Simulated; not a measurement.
# Rh2O4, PBE: a self-consistent calculation at fixed positions

Program: an electronic-structure code (development build), plane waves with its own PAW datasets. The cell is disordered. It was generated, and needn't be a real material.

## Input

Lengths are in Å, energies in eV and positions fractional. Keys for the starting density, mixing and convergence are left out.

```yaml
crystal:
  lattice:
    - [4.371484, -0.176301, -0.129965]
    - [0.185724, 3.688673, 0.536123]
    - [0.437096, 0.414728, 4.37232]
  atoms:
    - { symbol: Rh, position: [0.623156, 0.121386, 0.774366] }
    - { symbol: Rh, position: [0.078011, 0.088779, 0.279993] }
    - { symbol: O, position: [0.451079, 0.540869, 0.068219] }
    - { symbol: O, position: [0.316115, 0.651923, 0.669047] }
    - { symbol: O, position: [0.935721, 0.588918, 0.872728] }
    - { symbol: O, position: [0.607045, 0.772075, 0.344136] }
kpoints:
  mp_grid: { grid: [4, 5, 4], shift: [0.0, 0.0, 0.5] }
magnetization:
  spin_polarized: false
scf:
  occupations: { method: fermi_dirac }
  lower_state_search: "off"
hamiltonian:
  pseudopotentials: { kind: paw }
  xc: pbe
basis:
  ecutwfc: 420
```

## Result

- Free energy: -15059.3838 eV per cell, -2509.8973 eV per atom (its zero depends on the PAW datasets)
- Energy extrapolated to zero smearing: -15059.2471 eV per cell
- Valence electrons: 58
- k-points at the start of the run: 40
- Spin: not polarised

Electrons near each atom are the smooth valence density's integral over a sphere (radii in Å: Rh 1.40, O 0.95). The spheres may overlap, only waves up to 11 Å⁻¹ are summed, and the values aren't ionic charges.

| Atom | Electrons |
|---|---|
| Rh 1 | 15.75 |
| Rh 2 | 15.70 |
| O 3 | 5.37 |
| O 4 | 5.37 |
| O 5 | 5.36 |
| O 6 | 5.37 |

Long-wave Fourier components of the smooth valence density, as its integral over the cell times exp(-iG·r), in electrons:

| h k l | d, Å | Re | Im |
|---|---|---|---|
| 1 0 0 | 4.367 | -3.89 | 2.08 |
| 0 0 1 | 4.275 | 2.40 | 1.75 |
| 0 1 0 | 3.623 | 8.31 | -2.50 |
| 0 1 1 | 3.164 | -5.07 | -6.52 |
| 1 0 1 | 3.162 | -9.95 | -8.77 |
| 1 0 -1 | 2.958 | 7.11 | 13.1 |
| 1 -1 0 | 2.803 | 1.05 | 6.57 |
| 1 1 0 | 2.774 | 5.61 | 0.15 |
| 1 1 1 | 2.612 | -20.7 | 1.04 |
| 1 -1 -1 | 2.515 | -5.25 | 19.9 |
| 0 1 -1 | 2.485 | -5.96 | 2.82 |
| 1 -1 1 | 2.204 | 1.44 | -23.8 |
| 2 0 0 | 2.184 | 7.82 | -10.4 |
| 0 0 2 | 2.138 | -14.7 | 5.90 |

This state isn't known to be the ground state.
